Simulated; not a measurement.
# KO8AuS2, r2SCAN: a self-consistent calculation at fixed positions

Program: an electronic-structure code (development build), plane waves with its own PAW datasets. The cell is a known structure type with other elements put in, at an estimated volume. It was generated, and needn't be a real material.

## Input

Lengths are in Å, energies in eV and positions fractional. Keys for the starting density, mixing and convergence are left out.

```yaml
crystal:
  lattice:
    - [0.0, 5.104557, 0.0]
    - [5.267459, -2.552278, 0.0]
    - [3.216016, 0.0, -6.464447]
  atoms:
    - { symbol: K, position: [0.5, 0.0, 0.5] }
    - { symbol: O, position: [0.6757, 0.3514, 0.074] }
    - { symbol: O, position: [0.3243, 0.6486, 0.926] }
    - { symbol: Au, position: [0.0, 0.0, 0.0] }
    - { symbol: O, position: [0.3695, 0.2332, 0.7903] }
    - { symbol: O, position: [0.1363, 0.7668, 0.2097] }
    - { symbol: O, position: [0.6305, 0.7668, 0.2097] }
    - { symbol: O, position: [0.8637, 0.2332, 0.7903] }
    - { symbol: S, position: [0.6995, 0.399, 0.8421] }
    - { symbol: S, position: [0.3005, 0.601, 0.1579] }
    - { symbol: O, position: [0.8538, 0.7076, 0.67] }
    - { symbol: O, position: [0.1462, 0.2924, 0.33] }
kpoints:
  mp_grid: { grid: [4, 4, 3], shift: [0.0, 0.0, 0.5] }
magnetization:
  spin_polarized: false
scf:
  occupations: { method: fermi_dirac, width: 0.0191 }
  lower_state_search: "off"
hamiltonian:
  pseudopotentials: { kind: paw }
  xc: r2scan
basis:
  ecutwfc: 500
```

## Result

- Free energy: -21058.7743 eV per cell, -1754.8979 eV per atom (its zero depends on the PAW datasets)
- Energy extrapolated to zero smearing: -21058.7743 eV per cell
- Valence electrons: 88
- k-points at the start of the run: 17
- Spin: not polarised

Electrons near each atom are the smooth valence density's integral over a sphere (radii in Å: K 1.40, O 0.95, Au 1.40, S 1.32). The spheres may overlap, only waves up to 11 Å⁻¹ are summed, and the values aren't ionic charges.

| Atom | Electrons |
|---|---|
| K 1 | 7.80 |
| O 2 | 5.74 |
| O 3 | 5.74 |
| Au 4 | 18.32 |
| O 5 | 5.77 |
| O 6 | 5.77 |
| O 7 | 5.77 |
| O 8 | 5.77 |
| S 9 | 7.84 |
| S 10 | 7.84 |
| O 11 | 5.77 |
| O 12 | 5.77 |

Long-wave Fourier components of the smooth valence density, as its integral over the cell times exp(-iG·r), in electrons:

| h k l | d, Å | Re | Im |
|---|---|---|---|
| 0 0 1 | 6.464 | 24.5 | 0.00 |
| 0 1 1 | 5.021 | 12.8 | 0.00 |
| 0 1 0 | 4.716 | 8.73 | 0.00 |
| 1 0 0 | 4.489 | 7.30 | 0.00 |
| 1 -1 0 | 4.489 | 7.30 | 0.00 |
| 1 0 1 | 4.119 | 3.47 | 0.00 |
| 1 -1 -1 | 4.119 | 3.47 | 0.00 |
| 0 1 2 | 3.487 | 30.2 | 0.00 |
| 1 0 -1 | 3.368 | 17.8 | 0.00 |
| 1 -1 1 | 3.368 | 17.8 | 0.00 |
| 0 0 2 | 3.232 | 0.09 | 0.00 |
| 0 1 -1 | 3.193 | -7.37 | 0.00 |
| 1 0 2 | 2.935 | 10.3 | 0.00 |
| 1 -1 -2 | 2.935 | 10.3 | 0.00 |

This state isn't known to be the ground state.
